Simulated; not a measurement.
# Ag2InLa, r2SCAN with spin-orbit coupling: a self-consistent calculation at fixed positions

Program: an electronic-structure code (development build), plane waves with its own PAW datasets. The cell matches entry 1509645 of the Crystallography Open Database, at 0.978 times its volume per atom.

## Input

Lengths are in Å, energies in eV and positions fractional. Keys for the starting density, mixing and convergence are left out.

```yaml
crystal:
  lattice:
    - [0.0, 3.551512, 3.551512]
    - [3.551512, 0.0, 3.551512]
    - [3.551512, 3.551512, 0.0]
  atoms:
    - { symbol: Ag, position: [0.25, 0.25, 0.25] }
    - { symbol: Ag, position: [0.75, 0.75, 0.75] }
    - { symbol: In, position: [0.0, 0.0, 0.0] }
    - { symbol: La, position: [0.5, 0.5, 0.5] }
kpoints:
  mp_grid: { grid: [5, 5, 5], shift: [0.0, 0.0, 0.0] }
magnetization:
  noncollinear: true
  spin_orbit: true
scf:
  occupations: { method: fermi_dirac, width: 0.0845 }
hamiltonian:
  pseudopotentials: { kind: paw_fr }
  xc: r2scan
basis:
  ecutwfc: 500
```

## Result

- Free energy: -27046.9730 eV per cell, -6761.7433 eV per atom (its zero depends on the PAW datasets)
- Energy extrapolated to zero smearing: -27046.9554 eV per cell
- Valence electrons: 62
- k-points at the start of the run: 10
- Spin: spinor wavefunctions, with every site's spin moment under 0.01 μB

Electrons near each atom are the smooth valence density's integral over a sphere (radii in Å: Ag 1.40, In 1.40, La 1.40). The spheres may overlap, only waves up to 11 Å⁻¹ are summed, and the values aren't ionic charges.

| Atom | Electrons |
|---|---|
| Ag 1 | 18.14 |
| Ag 2 | 18.14 |
| In 3 | 11.47 |
| La 4 | 8.25 |

Long-wave Fourier components of the smooth valence density, as its integral over the cell times exp(-iG·r), in electrons:

| h k l | d, Å | Re | Im |
|---|---|---|---|
| 1 1 1 | 4.101 | 3.41 | 0.00 |
| 0 0 1 | 4.101 | 3.41 | 0.00 |
| 0 1 0 | 4.101 | 3.41 | 0.00 |
| 1 0 0 | 4.101 | 3.41 | 0.00 |
| 0 1 1 | 3.551 | -14.4 | 0.00 |
| 1 0 1 | 3.551 | -14.4 | 0.00 |
| 1 1 0 | 3.551 | -14.4 | 0.00 |
| 1 1 2 | 2.511 | 30.8 | 0.00 |
| 1 -1 0 | 2.511 | 30.8 | 0.00 |
| 0 1 -1 | 2.511 | 30.8 | 0.00 |
| 1 0 -1 | 2.511 | 30.8 | 0.00 |
| 1 2 1 | 2.511 | 30.8 | 0.00 |
| 2 1 1 | 2.511 | 30.8 | 0.00 |
| 0 1 2 | 2.142 | 3.38 | 0.00 |

This state isn't known to be the ground state.
